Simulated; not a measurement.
# TmGa2BrO4, r2SCAN +U: a self-consistent calculation at fixed positions

Program: an electronic-structure code (development build), plane waves with its own PAW datasets. The cell is a known structure type with other elements put in, then strained and with its atoms displaced. It was generated, and needn't be a real material.

## Input

Lengths are in Å, energies in eV and positions fractional. Keys for the starting density, mixing and convergence are left out.

```yaml
crystal:
  lattice:
    - [3.623708, -0.026183, 0.002781]
    - [-0.026183, 3.415026, 0.152818]
    - [0.006596, 0.362431, 8.515116]
  atoms:
    - { symbol: Tm, position: [0.001401, 0.999087, 0.997456] }
    - { symbol: Ga, position: [0.493293, 0.500213, 0.728419] }
    - { symbol: Ga, position: [0.494614, 0.500936, 0.271022] }
    - { symbol: Br, position: [0.987662, 0.997489, 0.497139] }
    - { symbol: O, position: [0.502671, 0.006798, 0.850347] }
    - { symbol: O, position: [0.007327, 0.503353, 0.852378] }
    - { symbol: O, position: [0.491954, 0.001683, 0.143948] }
    - { symbol: O, position: [0.999114, 0.500569, 0.149068] }
kpoints:
  mp_grid: { grid: [5, 5, 2], shift: [0.0, 0.5, 0.0] }
magnetization:
  spin_polarized: false
scf:
  occupations: { method: fermi_dirac }
hamiltonian:
  pseudopotentials: { kind: paw }
  xc: r2scan
  hubbard: { projectors: atomic, sites: [{ species: Tm, l: f, u_eff: 5.39 }] }
total_charge: 1
basis:
  ecutwfc: 500
```

## Result

- Free energy: -25580.0962 eV per cell, -3197.5120 eV per atom (its zero depends on the PAW datasets)
- Energy extrapolated to zero smearing: -25580.0319 eV per cell
- Valence electrons: 79
- k-points at the start of the run: 26
- Spin: not polarised

Electrons near each atom are the smooth valence density's integral over a sphere (radii in Å: Tm 1.40, Ga 1.40, Br 1.40, O 0.95). The spheres may overlap, only waves up to 11 Å⁻¹ are summed, and the values aren't ionic charges.

| Atom | Electrons |
|---|---|
| Tm 1 | 21.41 |
| Ga 2 | 11.99 |
| Ga 3 | 11.92 |
| Br 4 | 6.00 |
| O 5 | 5.73 |
| O 6 | 5.74 |
| O 7 | 5.71 |
| O 8 | 5.72 |

Eigenvalues of the Hubbard occupation matrices (for one spin):

- Tm 1 4f: 0.11 0.97 0.98 1.00 1.00 1.00 1.00

Long-wave Fourier components of the smooth valence density, as its integral over the cell times exp(-iG·r), in electrons:

| h k l | d, Å | Re | Im |
|---|---|---|---|
| 0 0 1 | 8.490 | 26.1 | 0.32 |
| 0 0 2 | 4.245 | -3.12 | 0.61 |
| 1 0 0 | 3.623 | 1.74 | -0.96 |
| 0 1 0 | 3.405 | 1.42 | 0.08 |
| 1 0 1 | 3.336 | 15.6 | -0.47 |
| 1 0 -1 | 3.330 | 15.6 | -0.62 |
| 0 1 1 | 3.260 | 15.8 | 0.28 |
| 0 1 -1 | 3.069 | 15.2 | -0.37 |
| 0 0 3 | 2.830 | 2.98 | 0.30 |
| 0 1 2 | 2.777 | 34.1 | 0.60 |
| 1 0 2 | 2.760 | 33.5 | 1.49 |
| 1 0 -2 | 2.753 | 33.7 | 0.04 |
| 0 1 -2 | 2.550 | 31.9 | -0.38 |
| 1 -1 0 | 2.500 | 16.2 | 0.31 |

This state isn't known to be the ground state.
